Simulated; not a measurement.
# AsLa, a composed functional: a self-consistent calculation at fixed positions

Program: an electronic-structure code (development build), plane waves with its own PAW datasets. The cell matches entry 9008656 of the Crystallography Open Database, at 1.040 times its volume per atom.

## Input

Lengths are in Å, energies in eV and positions fractional. Keys for the starting density, mixing and convergence are left out.

```yaml
crystal:
  lattice:
    - [0.0, 3.10265, 3.10265]
    - [3.10265, 0.0, 3.10265]
    - [3.10265, 3.10265, 0.0]
  atoms:
    - { symbol: As, position: [0.0, 0.0, 0.0] }
    - { symbol: La, position: [0.5, 0.5, 0.5] }
kpoints:
  mp_grid: { grid: [5, 5, 5], shift: [0.0, 0.0, 0.0] }
magnetization:
  spin_polarized: false
scf:
  occupations: { method: cold, width: 0.0202 }
  lower_state_search: "off"
hamiltonian:
  pseudopotentials: { kind: paw }
  xc: { exchange: { pbe: 0.34, slater: 0.66 }, correlation: pbe }
basis:
  ecutwfc: 420
```

## Result

- Free energy: -10872.8076 eV per cell, -5436.4038 eV per atom (its zero depends on the PAW datasets)
- Energy extrapolated to zero smearing: -10872.8074 eV per cell
- Valence electrons: 26
- k-points at the start of the run: 10
- Spin: not polarised

Electrons near each atom are the smooth valence density's integral over a sphere (radii in Å: As 1.40, La 1.40). The spheres may overlap, only waves up to 11 Å⁻¹ are summed, and the values aren't ionic charges.

| Atom | Electrons |
|---|---|
| As 1 | 14.10 |
| La 2 | 8.15 |

Long-wave Fourier components of the smooth valence density, as its integral over the cell times exp(-iG·r), in electrons:

| h k l | d, Å | Re | Im |
|---|---|---|---|
| 0 0 1 | 3.583 | 6.07 | 0.00 |
| 0 1 0 | 3.583 | 6.07 | 0.00 |
| 1 0 0 | 3.583 | 6.07 | 0.00 |
| 1 1 1 | 3.583 | 6.07 | 0.00 |
| 0 1 1 | 3.103 | 14.5 | 0.00 |
| 1 0 1 | 3.103 | 14.5 | 0.00 |
| 1 1 0 | 3.103 | 14.5 | 0.00 |
| 0 1 -1 | 2.194 | 9.73 | 0.00 |
| 1 0 -1 | 2.194 | 9.73 | 0.00 |
| 1 1 2 | 2.194 | 9.73 | 0.00 |
| 1 -1 0 | 2.194 | 9.73 | 0.00 |
| 1 2 1 | 2.194 | 9.73 | 0.00 |
| 2 1 1 | 2.194 | 9.73 | 0.00 |
| 0 1 2 | 1.871 | 5.49 | 0.00 |

This state isn't known to be the ground state.
